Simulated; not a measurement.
# Ba4Fe8S12, a composed functional: a self-consistent calculation at fixed positions

Program: an electronic-structure code (development build), plane waves with its own PAW datasets. The cell is disordered. It was generated, and needn't be a real material.

## Input

Lengths are in Å, energies in eV and positions fractional. Keys for the starting density, mixing and convergence are left out.

```yaml
crystal:
  lattice:
    - [6.47748, -0.061001, -1.738395]
    - [-0.652772, 9.084913, 1.141116]
    - [-0.105279, 1.311233, 9.115593]
  atoms:
    - { symbol: Ba, position: [0.42278, 0.270277, 0.355371] }
    - { symbol: Ba, position: [0.233727, 0.130535, 0.721481] }
    - { symbol: Ba, position: [0.812693, 0.511721, 0.156156] }
    - { symbol: Ba, position: [0.255593, 0.56986, 0.978909] }
    - { symbol: Fe, position: [0.570725, 0.814417, 0.839678] }
    - { symbol: Fe, position: [0.840275, 0.583883, 0.484746] }
    - { symbol: Fe, position: [0.70633, 0.157508, 0.711424] }
    - { symbol: Fe, position: [0.77228, 0.599609, 0.78414] }
    - { symbol: Fe, position: [0.98148, 0.382282, 0.75387] }
    - { symbol: Fe, position: [0.35767, 0.917217, 0.536171] }
    - { symbol: Fe, position: [0.850786, 0.89807, 0.674194] }
    - { symbol: Fe, position: [0.908158, 0.171513, 0.374034] }
    - { symbol: S, position: [0.39002, 0.890473, 0.019153] }
    - { symbol: S, position: [0.002914, 0.836813, 0.06657] }
    - { symbol: S, position: [0.599224, 0.120763, 0.154492] }
    - { symbol: S, position: [0.61322, 0.797204, 0.452895] }
    - { symbol: S, position: [0.969343, 0.860848, 0.446976] }
    - { symbol: S, position: [0.936636, 0.082025, 0.13769] }
    - { symbol: S, position: [0.705112, 0.836102, 0.213081] }
    - { symbol: S, position: [0.240357, 0.17031, 0.047387] }
    - { symbol: S, position: [0.125811, 0.426327, 0.472314] }
    - { symbol: S, position: [0.451993, 0.562254, 0.574789] }
    - { symbol: S, position: [0.295914, 0.611817, 0.304605] }
    - { symbol: S, position: [0.349535, 0.940518, 0.251113] }
kpoints:
  mp_grid: { grid: [3, 2, 2], shift: [0.0, 0.0, 0.0] }
magnetization:
  spin_polarized: false
scf:
  occupations: { method: fermi_dirac, width: 0.0235 }
  lower_state_search: "off"
hamiltonian:
  pseudopotentials: { kind: paw }
  xc: { exchange: r2scan, correlation: pbe }
basis:
  ecutwfc: 500
```

## Result

- Free energy: -70579.4077 eV per cell, -2940.8087 eV per atom (its zero depends on the PAW datasets)
- Energy extrapolated to zero smearing: -70579.3794 eV per cell
- Valence electrons: 240
- k-points at the start of the run: 8
- Spin: not polarised

Electrons near each atom are the smooth valence density's integral over a sphere (radii in Å: Ba 1.40, Fe 1.40, S 1.32). The spheres may overlap, only waves up to 11 Å⁻¹ are summed, and the values aren't ionic charges.

| Atom | Electrons |
|---|---|
| Ba 1 | 7.42 |
| Ba 2 | 7.45 |
| Ba 3 | 7.42 |
| Ba 4 | 7.42 |
| Fe 5 | 15.19 |
| Fe 6 | 15.20 |
| Fe 7 | 15.04 |
| Fe 8 | 15.24 |
| Fe 9 | 15.19 |
| Fe 10 | 15.23 |
| Fe 11 | 15.20 |
| Fe 12 | 15.14 |
| S 13 | 5.38 |
| S 14 | 5.13 |
| S 15 | 5.37 |
| S 16 | 5.43 |
| S 17 | 5.32 |
| S 18 | 5.23 |
| S 19 | 5.30 |
| S 20 | 5.35 |
| S 21 | 5.34 |
| S 22 | 5.23 |
| S 23 | 5.32 |
| S 24 | 5.36 |

Long-wave Fourier components of the smooth valence density, as its integral over the cell times exp(-iG·r), in electrons:

| h k l | d, Å | Re | Im |
|---|---|---|---|
| 0 1 0 | 8.844 | 16.1 | 16.6 |
| 0 0 1 | 8.599 | -32.2 | 27.7 |
| 0 1 1 | 7.098 | -13.6 | -0.51 |
| 1 0 0 | 6.454 | 12.2 | 37.6 |
| 1 0 -1 | 5.922 | 15.5 | -12.0 |
| 0 1 -1 | 5.524 | 6.34 | 6.70 |
| 1 -1 -1 | 5.474 | 8.88 | 7.07 |
| 1 -1 0 | 5.320 | -9.99 | 14.1 |
| 1 1 0 | 5.113 | -31.0 | -28.6 |
| 1 0 1 | 4.635 | -35.3 | -8.81 |
| 1 1 -1 | 4.508 | -11.8 | 27.3 |
| 0 2 0 | 4.422 | 5.85 | -4.66 |
| 0 2 1 | 4.396 | -18.6 | 0.15 |
| 0 1 2 | 4.305 | -4.59 | 3.30 |

This state isn't known to be the ground state.
